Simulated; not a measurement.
# Er2Pt4, PBE: a self-consistent calculation at fixed positions

Program: an electronic-structure code (development build), plane waves with its own PAW datasets. The cell is a slab in vacuum. It was generated, and needn't be a real material.

## Input

Lengths are in Å, energies in eV and positions fractional. Keys for the starting density, mixing and convergence are left out.

```yaml
crystal:
  lattice:
    - [5.387656, 0.0, 0.0]
    - [2.424211, 4.575972, 0.0]
    - [0.0, 0.0, 19.69292151]
  atoms:
    - { symbol: Er, position: [0.050517, 0.078428, 0.43162717], spin: 3.0 }
    - { symbol: Er, position: [0.405968, 0.367031, 0.4861187], spin: 3.0 }
    - { symbol: Pt, position: [0.903096, 0.358975, 0.56837283] }
    - { symbol: Pt, position: [0.901146, 0.864169, 0.56222152] }
    - { symbol: Pt, position: [0.727089, 0.722196, 0.46188842] }
    - { symbol: Pt, position: [0.404649, 0.881333, 0.56788387] }
kpoints:
  mp_grid: { grid: [4, 4, 1], shift: [0.0, 0.0, 0.0] }
magnetization:
  spin_polarized: true
scf:
  occupations: { method: fermi_dirac, width: 0.0491 }
hamiltonian:
  pseudopotentials: { kind: paw }
  xc: pbe
efield:
  axis: 3
  dipole_correction: true
  amplitude: -0.175
basis:
  ecutwfc: 420
```

## Result

- Free energy: -74267.4944 eV per cell, -12377.9157 eV per atom (its zero depends on the PAW datasets)
- Energy extrapolated to zero smearing: -74267.4318 eV per cell
- Valence electrons: 116
- k-points at the start of the run: 10
- Spin: collinear
- Total spin moment of the cell: about 5.3 μB

Electrons near each atom are the smooth valence density's integral over a sphere (radii in Å: Er 1.40, Pt 1.40). The spheres may overlap, only waves up to 11 Å⁻¹ are summed, and the values aren't ionic charges. The spin moments are the program's own, from other spheres that don't overlap.

| Atom | Electrons | Spin moment, μB |
|---|---|---|
| Er 1 | 19.91 | 2.50 |
| Er 2 | 19.93 | 2.58 |
| Pt 3 | 17.04 | 0.04 |
| Pt 4 | 17.16 | 0.06 |
| Pt 5 | 17.11 | 0.04 |
| Pt 6 | 17.01 | 0.04 |

Long-wave Fourier components of the smooth valence density, as its integral over the cell times exp(-iG·r), in electrons:

| h k l | d, Å | Re | Im |
|---|---|---|---|
| 0 0 1 | 19.693 | -107 | 6.47 |
| 0 0 2 | 9.847 | 84.0 | -10.6 |
| 0 0 3 | 6.564 | -52.0 | 11.0 |
| 0 0 4 | 4.923 | 19.1 | -7.45 |
| 1 0 0 | 4.761 | 11.7 | 7.49 |
| 1 0 1 | 4.628 | -12.2 | -7.55 |
| 1 0 -1 | 4.628 | -6.41 | -6.05 |
| 0 1 0 | 4.576 | 12.0 | 2.05 |
| 1 1 0 | 4.522 | -1.85 | -13.7 |
| 0 1 1 | 4.457 | -14.5 | -2.33 |
| 0 1 -1 | 4.457 | -5.24 | -1.01 |
| 1 1 1 | 4.407 | 3.53 | 7.70 |
| 1 1 -1 | 4.407 | 0.83 | 14.0 |
| 1 0 2 | 4.286 | 7.83 | 5.96 |

This state isn't known to be the ground state. An open f shell has many self-consistent states, and a run often ends in a higher one.
